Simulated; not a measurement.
# NdRh, HSE06: a self-consistent calculation at fixed positions

Program: an electronic-structure code (development build), plane waves with its own PAW datasets. The cell is a known structure type with other elements put in, at an estimated volume. It was generated, and needn't be a real material.

## Input

Lengths are in Å, energies in eV and positions fractional. Keys for the starting density, mixing and convergence are left out.

```yaml
crystal:
  lattice:
    - [0.0, 2.61777621, 2.61777621]
    - [2.61777621, 0.0, 2.61777621]
    - [2.61777621, 2.61777621, 0.0]
  atoms:
    - { symbol: Nd, position: [0.0, 0.0, 0.0], spin: 3.0 }
    - { symbol: Rh, position: [0.5, 0.5, 0.5], spin: 1.0 }
kpoints:
  mp_grid: { grid: [4, 4, 4], shift: [0, 0, 0] }
magnetization:
  spin_polarized: true
scf:
  occupations: { method: fermi_dirac }
hamiltonian:
  pseudopotentials: { kind: paw }
  xc: hse06
basis:
  ecutwfc: 420
```

## Result

The hybrid ran on the mesh above. Its free energy and density were then corrected to a 6×6×6 mesh, by adding the change that a PBE run showed between the two meshes.

- Free energy: -13738.9900 eV per cell, -6869.4950 eV per atom (its zero depends on the PAW datasets)
- Valence electrons: 31
- Spin: collinear
- Total spin moment of the cell: about 3.0 μB

Electrons near each atom are the smooth valence density's integral over a sphere (radii in Å: Nd 1.40, Rh 1.40). The spheres may overlap, only waves up to 11 Å⁻¹ are summed, and the values aren't ionic charges. The spin moments are the program's own, from other spheres that don't overlap.

| Atom | Electrons | Spin moment, μB |
|---|---|---|
| Nd 1 | 12.06 | 2.94 |
| Rh 2 | 16.88 | -0.05 |

Long-wave Fourier components of the smooth valence density, as the integral over the cell of the density times exp(-iG·r), in electrons:

| h k l | d, Å | Re | Im |
|---|---|---|---|
| 0 0 1 | 3.023 | -4.29 | 0.00 |
| 0 1 0 | 3.023 | -4.29 | 0.00 |
| 1 0 0 | 3.023 | -4.29 | 0.00 |
| 1 1 1 | 3.023 | -4.29 | 0.00 |
| 0 1 1 | 2.618 | 14.9 | 0.00 |
| 1 0 1 | 2.618 | 14.9 | 0.00 |
| 1 1 0 | 2.618 | 14.9 | 0.00 |
| 0 1 -1 | 1.851 | 8.35 | 0.00 |
| 1 0 -1 | 1.851 | 8.36 | 0.00 |
| 1 1 2 | 1.851 | 8.35 | 0.00 |
| 1 -1 0 | 1.851 | 8.35 | 0.00 |
| 1 2 1 | 1.851 | 8.34 | 0.00 |
| 2 1 1 | 1.851 | 8.35 | 0.00 |
| 0 1 2 | 1.579 | -2.92 | 0.00 |

This state isn't known to be the ground state. The atoms' spin moments are those before the correction to the finer mesh. A hybrid can settle in a wrong state on a partly filled d or f shell, so these values are doubtful.
